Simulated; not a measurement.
# Eu4Cl12, revPBE: a self-consistent calculation at fixed positions

Program: an electronic-structure code (development build), plane waves with its own PAW datasets. The cell is a known structure type with other elements put in, at an estimated volume. It was generated, and needn't be a real material.

## Input

Lengths are in Å, energies in eV and positions fractional. Keys for the starting density, mixing and convergence are left out.

```yaml
crystal:
  lattice:
    - [8.03199, 0.0, 0.0]
    - [0.0, 8.513958, 0.0]
    - [0.0, 0.0, 5.331998]
  atoms:
    - { symbol: Eu, position: [0.365, 0.25, 0.063] }
    - { symbol: Eu, position: [0.135, 0.75, 0.563] }
    - { symbol: Eu, position: [0.865, 0.25, 0.437] }
    - { symbol: Eu, position: [0.635, 0.75, 0.937] }
    - { symbol: Cl, position: [0.522, 0.25, 0.576] }
    - { symbol: Cl, position: [0.978, 0.75, 0.076] }
    - { symbol: Cl, position: [0.022, 0.25, 0.924] }
    - { symbol: Cl, position: [0.478, 0.75, 0.424] }
    - { symbol: Cl, position: [0.171, 0.065, 0.393] }
    - { symbol: Cl, position: [0.329, 0.935, 0.893] }
    - { symbol: Cl, position: [0.671, 0.435, 0.107] }
    - { symbol: Cl, position: [0.829, 0.565, 0.607] }
    - { symbol: Cl, position: [0.829, 0.935, 0.607] }
    - { symbol: Cl, position: [0.671, 0.065, 0.107] }
    - { symbol: Cl, position: [0.329, 0.565, 0.893] }
    - { symbol: Cl, position: [0.171, 0.435, 0.393] }
kpoints:
  mp_grid: { grid: [3, 2, 4], shift: [0.5, 0.0, 0.0] }
magnetization:
  spin_polarized: false
scf:
  occupations: { method: cold, width: 0.0266 }
  lower_state_search: "off"
hamiltonian:
  pseudopotentials: { kind: paw }
  xc: revpbe
basis:
  ecutwfc: 420
```

## Result

- Free energy: -48085.9178 eV per cell, -3005.3699 eV per atom (its zero depends on the PAW datasets)
- Energy extrapolated to zero smearing: -48085.9178 eV per cell
- Valence electrons: 152
- k-points at the start of the run: 12
- Spin: not polarised

Electrons near each atom are the smooth valence density's integral over a sphere (radii in Å: Eu 1.40, Cl 1.28). The spheres may overlap, only waves up to 11 Å⁻¹ are summed, and the values aren't ionic charges.

| Atom | Electrons |
|---|---|
| Eu 1 | 14.55 |
| Eu 2 | 14.55 |
| Eu 3 | 14.55 |
| Eu 4 | 14.55 |
| Cl 5 | 6.24 |
| Cl 6 | 6.24 |
| Cl 7 | 6.24 |
| Cl 8 | 6.24 |
| Cl 9 | 6.26 |
| Cl 10 | 6.26 |
| Cl 11 | 6.26 |
| Cl 12 | 6.26 |
| Cl 13 | 6.26 |
| Cl 14 | 6.26 |
| Cl 15 | 6.26 |
| Cl 16 | 6.26 |

Long-wave Fourier components of the smooth valence density, as its integral over the cell times exp(-iG·r), in electrons:

| h k l | d, Å | Re | Im |
|---|---|---|---|
| 0 1 1 | 4.519 | -20.1 | 0.00 |
| 0 1 -1 | 4.519 | 20.1 | 0.00 |
| 1 0 1 | 4.442 | -27.4 | 0.00 |
| 1 0 -1 | 4.442 | -27.4 | 0.00 |
| 0 2 0 | 4.257 | -41.0 | 0.00 |
| 2 0 0 | 4.016 | -8.25 | 0.00 |
| 1 1 1 | 3.938 | -24.1 | 0.00 |
| 1 1 -1 | 3.938 | -24.1 | 0.00 |
| 1 -1 1 | 3.938 | 24.1 | 0.00 |
| 1 -1 -1 | 3.938 | 24.1 | 0.00 |
| 2 1 0 | 3.632 | 27.1 | 0.00 |
| 2 -1 0 | 3.632 | -27.1 | 0.00 |
| 2 0 1 | 3.208 | 1.23 | 0.00 |
| 2 0 -1 | 3.208 | -1.23 | 0.00 |

A later search on this cell and these settings reached a state 3.0 meV per atom lower, so the state above isn't the ground state.
